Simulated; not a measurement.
# CeC2, BLYP: a self-consistent calculation at fixed positions

Program: an electronic-structure code (development build), plane waves with its own PAW datasets. The cell is strained, with displaced atoms. It was generated, and needn't be a real material.

## Input

Lengths are in Å, energies in eV and positions fractional. Keys for the starting density, mixing and convergence are left out.

```yaml
crystal:
  lattice:
    - [0.005616, 3.889252, 0.004223]
    - [3.872743, 0.005616, 0.001918]
    - [1.937577, 1.943904, -3.241685]
  atoms:
    - { symbol: Ce, position: [0.021926, 0.002648, 0.977958] }
    - { symbol: C, position: [0.389046, 0.409717, 0.209678] }
    - { symbol: C, position: [0.620069, 0.620129, 0.78424] }
kpoints:
  mp_grid: { grid: [5, 5, 6], shift: [0.0, 0.5, 0.5] }
magnetization:
  spin_polarized: false
scf:
  occupations: { method: fermi_dirac, width: 0.1364 }
  lower_state_search: "off"
hamiltonian:
  pseudopotentials: { kind: paw }
  xc: blyp
basis:
  ecutwfc: 420
```

## Result

- Free energy: -7099.0730 eV per cell, -2366.3577 eV per atom (its zero depends on the PAW datasets)
- Energy extrapolated to zero smearing: -7098.9165 eV per cell
- Valence electrons: 20
- k-points at the start of the run: 75
- Spin: not polarised

Electrons near each atom are the smooth valence density's integral over a sphere (radii in Å: Ce 1.40, C 1.06). The spheres may overlap, only waves up to 11 Å⁻¹ are summed, and the values aren't ionic charges.

| Atom | Electrons |
|---|---|
| Ce 1 | 9.30 |
| C 2 | 4.05 |
| C 3 | 4.03 |

Long-wave Fourier components of the smooth valence density, as its integral over the cell times exp(-iG·r), in electrons:

| h k l | d, Å | Re | Im |
|---|---|---|---|
| 1 0 0 | 3.339 | 1.44 | -0.63 |
| 1 0 1 | 3.333 | 1.08 | 0.04 |
| 0 1 0 | 3.327 | 1.26 | 0.30 |
| 0 1 1 | 3.324 | 1.26 | 0.96 |
| 0 0 1 | 3.245 | 6.03 | 0.73 |
| 1 1 1 | 2.748 | 8.29 | -0.52 |
| 1 -1 0 | 2.740 | 8.23 | -0.18 |
| 1 1 0 | 2.099 | 2.30 | -0.34 |
| 1 1 2 | 2.095 | 2.57 | 0.17 |
| 1 -1 -1 | 2.094 | 2.21 | -0.46 |
| 1 -1 1 | 2.093 | 2.61 | 0.09 |
| 2 0 1 | 1.945 | 3.59 | -0.27 |
| 0 2 1 | 1.936 | 3.53 | -0.25 |
| 1 0 -1 | 1.892 | 2.07 | -0.36 |

This state isn't known to be the ground state.
